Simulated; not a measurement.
# Li2Rb4As2F8, PBEsol: a self-consistent calculation at fixed positions

Program: an electronic-structure code (development build), plane waves with its own PAW datasets. The cell is a known structure type with other elements put in, then strained and with its atoms displaced. It was generated, and needn't be a real material.

## Input

Lengths are in Å, energies in eV and positions fractional. Keys for the starting density, mixing and convergence are left out.

```yaml
crystal:
  lattice:
    - [5.792277, -0.135548, 0.192758]
    - [3.032927, -5.939905, 0.092545]
    - [-0.265419, -0.005231, -7.91222]
  atoms:
    - { symbol: Li, position: [0.746597, 0.597067, 0.987956] }
    - { symbol: Li, position: [0.293175, 0.41726, 0.468734] }
    - { symbol: Rb, position: [0.075123, 0.791833, 0.19133] }
    - { symbol: Rb, position: [0.898596, 0.217059, 0.696781] }
    - { symbol: Rb, position: [0.449278, 0.129314, 0.070406] }
    - { symbol: Rb, position: [0.604257, 0.839355, 0.563691] }
    - { symbol: As, position: [0.164785, 0.615086, 0.776938] }
    - { symbol: As, position: [0.826713, 0.392624, 0.274152] }
    - { symbol: F, position: [0.123956, 0.737437, 0.557468] }
    - { symbol: F, position: [0.841906, 0.305282, 0.061737] }
    - { symbol: F, position: [0.2918, 0.371062, 0.716597] }
    - { symbol: F, position: [0.720738, 0.647795, 0.234518] }
    - { symbol: F, position: [0.397075, 0.655584, 0.86524] }
    - { symbol: F, position: [0.61311, 0.293235, 0.328408] }
    - { symbol: F, position: [0.955319, 0.676499, 0.870217] }
    - { symbol: F, position: [0.040946, 0.352398, 0.383522] }
kpoints:
  mp_grid: { grid: [4, 3, 3], shift: [0.0, 0.5, 0.0] }
magnetization:
  spin_polarized: false
scf:
  occupations: { method: fermi_dirac }
  lower_state_search: "off"
hamiltonian:
  pseudopotentials: { kind: paw }
  xc: pbesol
basis:
  ecutwfc: 420
```

## Result

- Free energy: -29282.3213 eV per cell, -1830.1451 eV per atom (its zero depends on the PAW datasets)
- Energy extrapolated to zero smearing: -29282.2210 eV per cell
- Valence electrons: 128
- k-points at the start of the run: 19
- Spin: not polarised

Electrons near each atom are the smooth valence density's integral over a sphere (radii in Å: Li 1.40, Rb 1.40, As 1.40, F 0.96). The spheres may overlap, only waves up to 11 Å⁻¹ are summed, and the values aren't ionic charges.

| Atom | Electrons |
|---|---|
| Li 1 | 3.78 |
| Li 2 | 3.60 |
| Rb 3 | 7.54 |
| Rb 4 | 7.51 |
| Rb 5 | 7.53 |
| Rb 6 | 7.53 |
| As 7 | 20.26 |
| As 8 | 19.50 |
| F 9 | 6.75 |
| F 10 | 6.81 |
| F 11 | 7.03 |
| F 12 | 7.00 |
| F 13 | 6.89 |
| F 14 | 6.81 |
| F 15 | 7.51 |
| F 16 | 7.38 |

Long-wave Fourier components of the smooth valence density, as its integral over the cell times exp(-iG·r), in electrons:

| h k l | d, Å | Re | Im |
|---|---|---|---|
| 0 0 1 | 7.899 | 0.42 | -1.39 |
| 0 1 0 | 5.867 | -35.6 | 2.00 |
| 1 1 0 | 5.282 | 2.85 | 4.44 |
| 1 0 0 | 5.090 | 18.8 | 4.69 |
| 0 1 1 | 4.718 | -21.0 | 3.28 |
| 0 1 -1 | 4.702 | 19.8 | 4.53 |
| 1 1 -1 | 4.517 | 29.2 | -1.83 |
| 1 0 -1 | 4.402 | -33.2 | 0.90 |
| 1 1 1 | 4.275 | -25.5 | 1.02 |
| 1 0 1 | 4.166 | 29.1 | 3.93 |
| 0 0 2 | 3.950 | -25.0 | 4.00 |
| 1 2 0 | 3.312 | -21.1 | -0.14 |
| 0 1 2 | 3.282 | 19.0 | -15.5 |
| 0 1 -2 | 3.271 | 21.1 | 19.8 |

This state isn't known to be the ground state.
